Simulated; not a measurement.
# SrGaHRb, a composed functional: a self-consistent calculation at fixed positions

Program: an electronic-structure code (development build), plane waves with its own PAW datasets. The cell is a known structure type with other elements put in, then strained and with its atoms displaced. It was generated, and needn't be a real material.

## Input

Lengths are in Å, energies in eV and positions fractional. Keys for the starting density, mixing and convergence are left out.

```yaml
crystal:
  lattice:
    - [2.300384, 4.003244, 0.054741]
    - [-2.252166, 3.975405, -0.003551]
    - [0.069627, 0.035302, 5.376211]
  atoms:
    - { symbol: Sr, position: [0.988494, 0.034222, 0.973589] }
    - { symbol: Ga, position: [0.630573, 0.680111, 0.541622] }
    - { symbol: H, position: [0.63607, 0.662697, 0.901444] }
    - { symbol: Rb, position: [0.341302, 0.329446, 0.431938] }
kpoints:
  mp_grid: { grid: [5, 5, 4], shift: [0.0, 0.0, 0.5] }
magnetization:
  spin_polarized: false
scf:
  occupations: { method: cold, width: 0.0336 }
  lower_state_search: "off"
hamiltonian:
  pseudopotentials: { kind: paw }
  xc: { exchange: { slater: 0.28, b88: 0.72 }, correlation: lda }
basis:
  ecutwfc: 420
```

## Result

- Free energy: -10643.6077 eV per cell, -2660.9019 eV per atom (its zero depends on the PAW datasets)
- Energy extrapolated to zero smearing: -10643.6079 eV per cell
- Valence electrons: 33
- k-points at the start of the run: 50
- Spin: not polarised

Electrons near each atom are the smooth valence density's integral over a sphere (radii in Å: Sr 1.40, Ga 1.40, H 0.66, Rb 1.40). The spheres may overlap, only waves up to 11 Å⁻¹ are summed, and the values aren't ionic charges.

| Atom | Electrons |
|---|---|
| Sr 1 | 8.04 |
| Ga 2 | 12.07 |
| H 3 | 0.63 |
| Rb 4 | 7.70 |

Long-wave Fourier components of the smooth valence density, as its integral over the cell times exp(-iG·r), in electrons:

| h k l | d, Å | Re | Im |
|---|---|---|---|
| 0 0 1 | 5.375 | -9.26 | 1.93 |
| 1 1 0 | 3.989 | -0.71 | -6.61 |
| 1 0 0 | 3.974 | -4.59 | 4.09 |
| 0 1 0 | 3.933 | -1.59 | 4.11 |
| 1 0 1 | 3.240 | 9.24 | -2.41 |
| 1 1 1 | 3.223 | 14.4 | 4.31 |
| 0 1 -1 | 3.198 | 14.2 | -5.64 |
| 1 1 -1 | 3.184 | 5.53 | 2.83 |
| 1 0 -1 | 3.152 | 16.3 | -2.27 |
| 0 1 1 | 3.150 | 6.12 | -4.67 |
| 0 0 2 | 2.687 | 13.8 | 0.46 |
| 2 1 0 | 2.308 | 13.6 | 2.55 |
| 1 2 0 | 2.284 | 13.8 | -0.52 |
| 1 -1 0 | 2.276 | 13.4 | 3.08 |

This state isn't known to be the ground state.
